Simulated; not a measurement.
# BiZr3, BLYP with spin-orbit coupling: a self-consistent calculation at fixed positions

Program: an electronic-structure code (development build), plane waves with its own PAW datasets. The cell is a known structure type with other elements put in, then strained and with its atoms displaced. It was generated, and needn't be a real material.

## Input

Lengths are in Å, energies in eV and positions fractional. Keys for the starting density, mixing and convergence are left out.

```yaml
crystal:
  lattice:
    - [4.986926, 0.020877, 0.00268]
    - [0.020877, 4.967739, 0.021098]
    - [0.002339, 0.018418, 4.305003]
  atoms:
    - { symbol: Bi, position: [0.041477, 0.020896, 0.013792] }
    - { symbol: Zr, position: [0.510731, 0.522549, 0.998568] }
    - { symbol: Zr, position: [0.016756, 0.501309, 0.51047] }
    - { symbol: Zr, position: [0.482628, 0.014074, 0.547061] }
kpoints:
  mp_grid: { grid: [4, 4, 4], shift: [0.0, 0.0, 0.5] }
magnetization:
  noncollinear: true
  spin_orbit: true
scf:
  occupations: { method: fermi_dirac }
hamiltonian:
  pseudopotentials: { kind: paw_fr }
  xc: blyp
basis:
  ecutwfc: 420
```

## Result

- Free energy: -25059.8798 eV per cell, -6264.9700 eV per atom (its zero depends on the PAW datasets)
- Energy extrapolated to zero smearing: -25059.7806 eV per cell
- Valence electrons: 51
- k-points at the start of the run: 32
- Spin: spinor wavefunctions, with every site's spin moment under 0.01 μB

Electrons near each atom are the smooth valence density's integral over a sphere (radii in Å: Bi 1.40, Zr 1.40). The spheres may overlap, only waves up to 11 Å⁻¹ are summed, and the values aren't ionic charges.

| Atom | Electrons |
|---|---|
| Bi 1 | 13.02 |
| Zr 2 | 9.98 |
| Zr 3 | 9.93 |
| Zr 4 | 9.97 |

Long-wave Fourier components of the smooth valence density, as its integral over the cell times exp(-iG·r), in electrons:

| h k l | d, Å | Re | Im |
|---|---|---|---|
| 1 0 0 | 4.987 | 2.14 | -4.36 |
| 0 1 0 | 4.968 | 2.47 | -0.96 |
| 0 0 1 | 4.305 | 2.78 | 2.14 |
| 1 1 0 | 3.534 | 1.55 | -4.41 |
| 1 -1 0 | 3.505 | 2.43 | -1.37 |
| 0 1 1 | 3.267 | 2.59 | 0.94 |
| 1 0 1 | 3.260 | 1.77 | -2.65 |
| 1 0 -1 | 3.257 | 1.65 | 1.89 |
| 0 1 -1 | 3.240 | 2.47 | -0.34 |
| 1 1 1 | 2.741 | 21.8 | -6.69 |
| 1 -1 -1 | 2.725 | 22.1 | 2.38 |
| 1 1 -1 | 2.723 | 22.0 | -1.84 |
| 1 -1 1 | 2.711 | 22.3 | -2.42 |
| 2 0 0 | 2.493 | 19.0 | -3.64 |

This state isn't known to be the ground state.
